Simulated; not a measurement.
# N8, r2SCAN: a self-consistent calculation at fixed positions

Program: an electronic-structure code (development build), plane waves with its own PAW datasets. The cell is strained, with displaced atoms. It was generated, and needn't be a real material.

## Input

Lengths are in Å, energies in eV and positions fractional. Keys for the starting density, mixing and convergence are left out.

```yaml
crystal:
  lattice:
    - [5.61836609, -0.01101938, 0.07444912]
    - [-0.01101938, 5.6508059, 0.01326461]
    - [0.07444912, 0.01326461, 5.668251]
  atoms:
    - { symbol: "N", position: [0.034288, 0.05942685, 0.05725179] }
    - { symbol: "N", position: [0.43179435, 0.96977816, 0.56225757] }
    - { symbol: "N", position: [0.5527784, 0.45886567, 0.97273946] }
    - { symbol: "N", position: [0.94552633, 0.54580043, 0.44825898] }
    - { symbol: "N", position: [0.94595457, 0.94576725, 0.93622648] }
    - { symbol: "N", position: [0.55642699, 0.07285172, 0.4527481] }
    - { symbol: "N", position: [0.44315723, 0.55505339, 0.06608554] }
    - { symbol: "N", position: [0.07575103, 0.43717872, 0.54997556] }
kpoints:
  mp_grid: { grid: [3, 3, 3], shift: [0.0, 0.0, 0.0] }
magnetization:
  spin_polarized: false
scf:
  occupations: { method: tetrahedron }
  lower_state_search: "off"
hamiltonian:
  pseudopotentials: { kind: paw }
  xc: r2scan
basis:
  ecutwfc: 500
```

## Result

- Free energy: -3076.9823 eV per cell, -384.6228 eV per atom (its zero depends on the PAW datasets)
- Valence electrons: 40
- k-points at the start of the run: 14
- Spin: not polarised

Electrons near each atom are the smooth valence density's integral over a sphere (radii in Å: N 1.02). The spheres may overlap, only waves up to 11 Å⁻¹ are summed, and the values aren't ionic charges.

| Atom | Electrons |
|---|---|
| N 1 | 5.64 |
| N 2 | 5.57 |
| N 3 | 6.06 |
| N 4 | 5.43 |
| N 5 | 5.64 |
| N 6 | 5.57 |
| N 7 | 6.06 |
| N 8 | 5.43 |

Long-wave Fourier components of the smooth valence density, as its integral over the cell times exp(-iG·r), in electrons:

| h k l | d, Å | Re | Im |
|---|---|---|---|
| 0 0 1 | 5.667 | -0.07 | -0.51 |
| 0 1 0 | 5.651 | -0.18 | -1.32 |
| 1 0 0 | 5.617 | 0.09 | -0.41 |
| 1 0 1 | 4.043 | 0.35 | 1.63 |
| 0 1 1 | 4.011 | -0.56 | 2.94 |
| 0 1 -1 | 3.992 | 0.01 | -0.09 |
| 1 -1 0 | 3.992 | 0.67 | 0.30 |
| 1 1 0 | 3.976 | 0.54 | 0.70 |
| 1 0 -1 | 3.938 | -0.45 | 0.53 |
| 1 1 1 | 3.289 | 23.0 | -1.79 |
| 1 -1 1 | 3.287 | 23.0 | 0.69 |
| 1 -1 -1 | 3.240 | 22.2 | 1.62 |
| 1 1 -1 | 3.221 | 23.0 | 0.48 |
| 0 0 2 | 2.833 | 18.9 | -1.45 |

This state isn't known to be the ground state.
